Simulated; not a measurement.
# BrS, CAM-B3LYP: a self-consistent calculation at fixed positions

Program: an electronic-structure code (development build), plane waves with its own PAW datasets. The system is an isolated atom, molecule or cluster in a periodic box.

## Input

Lengths are in Å, energies in eV and positions fractional. Keys for the starting density, mixing and convergence are left out.

```yaml
crystal:
  lattice:
    - [9.812592, 0.0, 0.0]
    - [0.0, 9.847939, 0.0]
    - [0.0, 0.0, 10.099741]
  atoms:
    - { symbol: Br, position: [0.542555174, 0.436117386, 0.425497204], spin: 0.5 }
    - { symbol: S, position: [0.457444826, 0.563882614, 0.574502796], spin: 0.5 }
kpoints:
  mp_grid: { grid: [1, 1, 1], shift: [0, 0, 0] }
magnetization:
  spin_polarized: true
scf:
  occupations: { method: fermi_dirac, width: 0.0282 }
hamiltonian:
  pseudopotentials: { kind: paw }
  xc: cam_b3lyp
basis:
  ecutwfc: 420
```

## Result

- Free energy: -3702.4474 eV per cell, -1851.2237 eV per atom (its zero depends on the PAW datasets)
- Energy extrapolated to zero smearing: -3702.4474 eV per cell
- Valence electrons: 13
- k-points at the start of the run: 1
- Spin: collinear
- Total spin moment of the cell: about 1.0 μB

Electrons near each atom are the smooth valence density's integral over a sphere (radii in Å: Br 1.40, S 1.32). The spheres may overlap, only waves up to 11 Å⁻¹ are summed, and the values aren't ionic charges. The spin moments are the program's own, from other spheres that don't overlap.

| Atom | Electrons | Spin moment, μB |
|---|---|---|
| Br 1 | 6.10 | 0.08 |
| S 2 | 5.08 | 0.43 |

Long-wave Fourier components of the smooth valence density, as its integral over the cell times exp(-iG·r), in electrons:

| h k l | d, Å | Re | Im |
|---|---|---|---|
| 0 0 1 | 10.100 | -10.7 | -0.39 |
| 0 1 0 | 9.848 | -11.0 | -0.34 |
| 1 0 0 | 9.813 | -11.5 | 0.22 |
| 0 1 1 | 7.051 | 7.19 | 0.58 |
| 0 1 -1 | 7.051 | 10.8 | -0.05 |
| 1 0 1 | 7.038 | 10.8 | 0.15 |
| 1 0 -1 | 7.038 | 8.22 | -0.51 |
| 1 1 0 | 6.951 | 10.9 | 0.10 |
| 1 -1 0 | 6.951 | 8.62 | -0.48 |
| 1 1 1 | 5.726 | -8.41 | -0.36 |
| 1 1 -1 | 5.726 | -9.50 | 0.23 |
| 1 -1 1 | 5.726 | -9.77 | 0.15 |
| 1 -1 -1 | 5.726 | -4.32 | 0.64 |
| 0 0 2 | 5.050 | 5.62 | 0.55 |

This state isn't known to be the ground state.
